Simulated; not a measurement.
# Cr2N2, PBE: a self-consistent calculation at fixed positions

Program: an electronic-structure code (development build), plane waves with its own PAW datasets. The cell is a known structure type with other elements put in, at an estimated volume. It was generated, and needn't be a real material.

## Input

Lengths are in Å, energies in eV and positions fractional. Keys for the starting density, mixing and convergence are left out.

```yaml
crystal:
  lattice:
    - [4.18026257, 2.09013128, 2.09013128]
    - [2.09013128, 4.18026257, 2.09013128]
    - [2.09013128, 2.09013128, 4.18026257]
  atoms:
    - { symbol: Cr, position: [0.0, 0.0, 0.0], spin: 3.0 }
    - { symbol: Cr, position: [0.5, 0.5, 0.5], spin: -3.0 }
    - { symbol: "N", position: [0.25, 0.25, 0.25] }
    - { symbol: "N", position: [0.75, 0.75, 0.75] }
kpoints:
  mp_grid: { grid: [7, 7, 7], shift: [0.0, 0.0, 0.0] }
magnetization:
  spin_polarized: true
scf:
  occupations: { method: fermi_dirac, width: 0.0461 }
hamiltonian:
  pseudopotentials: { kind: paw }
  xc: pbe
basis:
  ecutwfc: 420
```

## Result

- Free energy: -7525.2011 eV per cell, -1881.3003 eV per atom (its zero depends on the PAW datasets)
- Energy extrapolated to zero smearing: -7525.1986 eV per cell
- Valence electrons: 38
- k-points at the start of the run: 44
- Spin: collinear
- Total spin moment of the cell: about 0.0 μB

Electrons near each atom are the smooth valence density's integral over a sphere (radii in Å: Cr 1.40, N 1.02). The spheres may overlap, only waves up to 11 Å⁻¹ are summed, and the values aren't ionic charges. The spin moments are the program's own, from other spheres that don't overlap.

| Atom | Electrons | Spin moment, μB |
|---|---|---|
| Cr 1 | 13.93 | 2.22 |
| Cr 2 | 13.93 | -2.22 |
| N 3 | 4.99 | 0.00 |
| N 4 | 4.99 | 0.00 |

Long-wave Fourier components of the smooth valence density, as its integral over the cell times exp(-iG·r), in electrons:

| h k l | d, Å | Re | Im |
|---|---|---|---|
| 0 1 1 | 2.413 | 10.4 | 0.00 |
| 1 0 1 | 2.413 | 10.4 | 0.00 |
| 1 1 0 | 2.413 | 10.4 | 0.00 |
| 2 2 2 | 2.413 | 10.5 | 0.00 |
| 1 1 2 | 2.090 | 18.3 | 0.00 |
| 1 2 1 | 2.090 | 18.3 | 0.00 |
| 2 1 1 | 2.090 | 18.3 | 0.00 |
| 0 1 -1 | 1.478 | 10.7 | 0.00 |
| 1 0 -1 | 1.478 | 10.7 | 0.00 |
| 1 -1 0 | 1.478 | 10.7 | 0.00 |
| 3 3 2 | 1.478 | 10.8 | 0.00 |
| 2 3 3 | 1.478 | 10.8 | 0.00 |
| 3 2 3 | 1.478 | 10.8 | 0.00 |
| 0 0 2 | 1.260 | 5.26 | 0.00 |

This state isn't known to be the ground state.
